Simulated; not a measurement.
# BeSnO4, r2SCAN: a self-consistent calculation at fixed positions

Program: an electronic-structure code (development build), plane waves with its own PAW datasets. The cell is a known structure type with other elements put in, at an estimated volume. It was generated, and needn't be a real material.

## Input

Lengths are in Å, energies in eV and positions fractional. Keys for the starting density, mixing and convergence are left out.

```yaml
crystal:
  lattice:
    - [-2.470188, 2.470188, 3.347357]
    - [2.470188, -2.470188, 3.347357]
    - [2.470188, 2.470188, -3.347357]
  atoms:
    - { symbol: Be, position: [0.0, 0.0, 0.0] }
    - { symbol: Sn, position: [0.25, 0.75, 0.5] }
    - { symbol: O, position: [0.389, 0.35, 0.503] }
    - { symbol: O, position: [0.65, 0.153, 0.039] }
    - { symbol: O, position: [0.847, 0.886, 0.497] }
    - { symbol: O, position: [0.114, 0.611, 0.961] }
kpoints:
  mp_grid: { grid: [5, 5, 5], shift: [0.0, 0.0, 0.0] }
magnetization:
  spin_polarized: false
scf:
  occupations: { method: fermi_dirac, width: 0.0744 }
  lower_state_search: "off"
hamiltonian:
  pseudopotentials: { kind: paw }
  xc: r2scan
basis:
  ecutwfc: 500
```

## Result

- Free energy: -8399.3181 eV per cell, -1399.8863 eV per atom (its zero depends on the PAW datasets)
- Energy extrapolated to zero smearing: -8399.2425 eV per cell
- Valence electrons: 40
- k-points at the start of the run: 21
- Spin: not polarised

Electrons near each atom are the smooth valence density's integral over a sphere (radii in Å: Be 1.31, Sn 1.40, O 0.95). The spheres may overlap, only waves up to 11 Å⁻¹ are summed, and the values aren't ionic charges.

| Atom | Electrons |
|---|---|
| Be 1 | 1.95 |
| Sn 2 | 12.29 |
| O 3 | 5.47 |
| O 4 | 5.47 |
| O 5 | 5.47 |
| O 6 | 5.47 |

Long-wave Fourier components of the smooth valence density, as its integral over the cell times exp(-iG·r), in electrons:

| h k l | d, Å | Re | Im |
|---|---|---|---|
| 0 1 0 | 3.975 | 0.58 | 7.95 |
| 0 1 -1 | 3.975 | 0.58 | -7.95 |
| 1 0 0 | 3.975 | 0.58 | -7.95 |
| 1 0 -1 | 3.975 | 0.58 | 7.95 |
| 0 0 1 | 3.493 | -8.60 | 0.00 |
| 1 -1 0 | 3.493 | -8.60 | 0.00 |
| 1 1 -1 | 3.347 | -6.53 | 0.00 |
| 1 -1 1 | 2.470 | -7.72 | 0.00 |
| 1 -1 -1 | 2.470 | -7.72 | 0.00 |
| 0 2 -1 | 2.417 | 6.86 | -14.6 |
| 1 1 0 | 2.417 | 6.86 | 14.6 |
| 1 1 -2 | 2.417 | 6.86 | 14.6 |
| 2 0 -1 | 2.417 | 6.86 | -14.6 |
| 0 1 1 | 2.098 | -2.06 | -6.77 |

This state isn't known to be the ground state.
